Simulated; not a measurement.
# Ti2Ge2Nd2, r2SCAN: a self-consistent calculation at fixed positions

Program: an electronic-structure code (development build), plane waves with its own PAW datasets. The cell matches entry 1526896 of the Crystallography Open Database, at 1.011 times its volume per atom.

## Input

Lengths are in Å, energies in eV and positions fractional. Keys for the starting density, mixing and convergence are left out.

```yaml
crystal:
  lattice:
    - [4.125124, 0.0, 0.0]
    - [0.0, 4.125124, 0.0]
    - [0.0, 0.0, 7.864834]
  atoms:
    - { symbol: Ti, position: [0.75, 0.25, 0.0] }
    - { symbol: Ti, position: [0.25, 0.75, 0.0] }
    - { symbol: Ge, position: [0.25, 0.25, 0.225] }
    - { symbol: Ge, position: [0.75, 0.75, 0.775] }
    - { symbol: Nd, position: [0.25, 0.25, 0.652] }
    - { symbol: Nd, position: [0.75, 0.75, 0.348] }
kpoints:
  mp_grid: { grid: [4, 4, 3], shift: [0.0, 0.0, 0.5] }
magnetization:
  spin_polarized: false
scf:
  occupations: { method: fermi_dirac }
hamiltonian:
  pseudopotentials: { kind: paw }
  xc: r2scan
basis:
  ecutwfc: 500
```

## Result

- Free energy: -28303.4970 eV per cell, -4717.2495 eV per atom (its zero depends on the PAW datasets)
- Energy extrapolated to zero smearing: -28303.0911 eV per cell
- Valence electrons: 80
- k-points at the start of the run: 26 (the crystal's symmetry wasn't imposed)
- Spin: not polarised

Electrons near each atom are the smooth valence density's integral over a sphere (radii in Å: Ti 1.40, Ge 1.40, Nd 1.40). The spheres may overlap, only waves up to 11 Å⁻¹ are summed, and the values aren't ionic charges.

| Atom | Electrons |
|---|---|
| Ti 1 | 10.87 |
| Ti 2 | 10.87 |
| Ge 3 | 13.17 |
| Ge 4 | 13.17 |
| Nd 5 | 11.55 |
| Nd 6 | 11.55 |

Long-wave Fourier components of the smooth valence density, as its integral over the cell times exp(-iG·r), in electrons:

| h k l | d, Å | Re | Im |
|---|---|---|---|
| 0 0 1 | 7.865 | 12.0 | 0.00 |
| 0 0 2 | 3.932 | -9.63 | 0.00 |
| 0 1 1 | 3.653 | -8.10 | 0.00 |
| 0 1 -1 | 3.653 | 8.10 | 0.00 |
| 1 0 1 | 3.653 | -8.07 | -0.01 |
| 1 0 -1 | 3.653 | 8.07 | 0.01 |
| 1 1 0 | 2.917 | -17.6 | 0.00 |
| 1 -1 0 | 2.917 | 17.6 | 0.00 |
| 0 1 2 | 2.846 | -17.2 | 0.00 |
| 0 1 -2 | 2.846 | 17.2 | 0.00 |
| 1 0 2 | 2.846 | -17.2 | 0.01 |
| 1 0 -2 | 2.846 | 17.2 | -0.01 |
| 1 1 1 | 2.735 | 17.1 | 0.01 |
| 1 1 -1 | 2.735 | 17.1 | 0.01 |

This state isn't known to be the ground state.
